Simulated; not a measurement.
# Se4TiZr, r2SCAN with spin-orbit coupling: a self-consistent calculation at fixed positions

Program: an electronic-structure code (development build), plane waves with its own PAW datasets. The cell is strained, with displaced atoms. It was generated, and needn't be a real material.

## Input

Lengths are in Å, energies in eV and positions fractional. Keys for the starting density, mixing and convergence are left out.

```yaml
crystal:
  lattice:
    - [6.089421, -0.011509, 0.120517]
    - [-0.006922, 3.673126, 0.054561]
    - [0.122492, 0.092198, 6.320606]
  atoms:
    - { symbol: Se, position: [0.254365, 0.995783, 0.331588] }
    - { symbol: Se, position: [0.753531, 0.007632, 0.661014] }
    - { symbol: Ti, position: [0.021572, 0.000589, 0.999079], spin: 1, spin_axis: [0.9998, -0.00189, 0.01979] }
    - { symbol: Se, position: [0.249484, 0.49717, 0.820865] }
    - { symbol: Se, position: [0.749762, 0.511054, 0.167169] }
    - { symbol: Zr, position: [0.007308, 0.500277, 0.501044] }
kpoints:
  mp_grid: { grid: [3, 5, 3], shift: [0.0, 0.0, 0.0] }
magnetization:
  noncollinear: true
  spin_orbit: true
scf:
  occupations: { method: gaussian, width: 0.072 }
hamiltonian:
  pseudopotentials: { kind: paw_fr }
  xc: r2scan
basis:
  ecutwfc: 500
```

## Result

- Free energy: -28601.0076 eV per cell, -4766.8346 eV per atom (its zero depends on the PAW datasets)
- Energy extrapolated to zero smearing: -28601.0060 eV per cell
- Valence electrons: 88
- k-points at the start of the run: 45
- Spin: spinor wavefunctions, with every site's spin moment under 0.01 μB

Electrons near each atom are the smooth valence density's integral over a sphere (radii in Å: Se 1.40, Ti 1.40, Zr 1.40). The spheres may overlap, only waves up to 11 Å⁻¹ are summed, and the values aren't ionic charges.

| Atom | Electrons |
|---|---|
| Se 1 | 15.24 |
| Se 2 | 15.20 |
| Ti 3 | 10.75 |
| Se 4 | 15.22 |
| Se 5 | 15.08 |
| Zr 6 | 10.16 |

Long-wave Fourier components of the smooth valence density, as its integral over the cell times exp(-iG·r), in electrons:

| h k l | d, Å | Re | Im |
|---|---|---|---|
| 0 0 1 | 6.315 | -0.83 | 0.27 |
| 1 0 0 | 6.086 | 19.8 | -1.78 |
| 1 0 1 | 4.471 | 1.45 | 0.23 |
| 1 0 -1 | 4.299 | 0.17 | -1.21 |
| 0 1 0 | 3.672 | 1.11 | 0.35 |
| 0 1 1 | 3.216 | -6.74 | -0.30 |
| 0 0 2 | 3.157 | -9.91 | -1.47 |
| 1 -1 0 | 3.151 | 1.29 | -0.66 |
| 1 1 0 | 3.138 | 1.00 | -0.73 |
| 0 1 -1 | 3.134 | -9.90 | 1.11 |
| 2 0 0 | 3.043 | -31.0 | -1.52 |
| 1 1 1 | 2.862 | -25.4 | -1.27 |
| 1 0 2 | 2.849 | 48.1 | 0.59 |
| 1 -1 -1 | 2.825 | 49.6 | -1.98 |

This state isn't known to be the ground state.
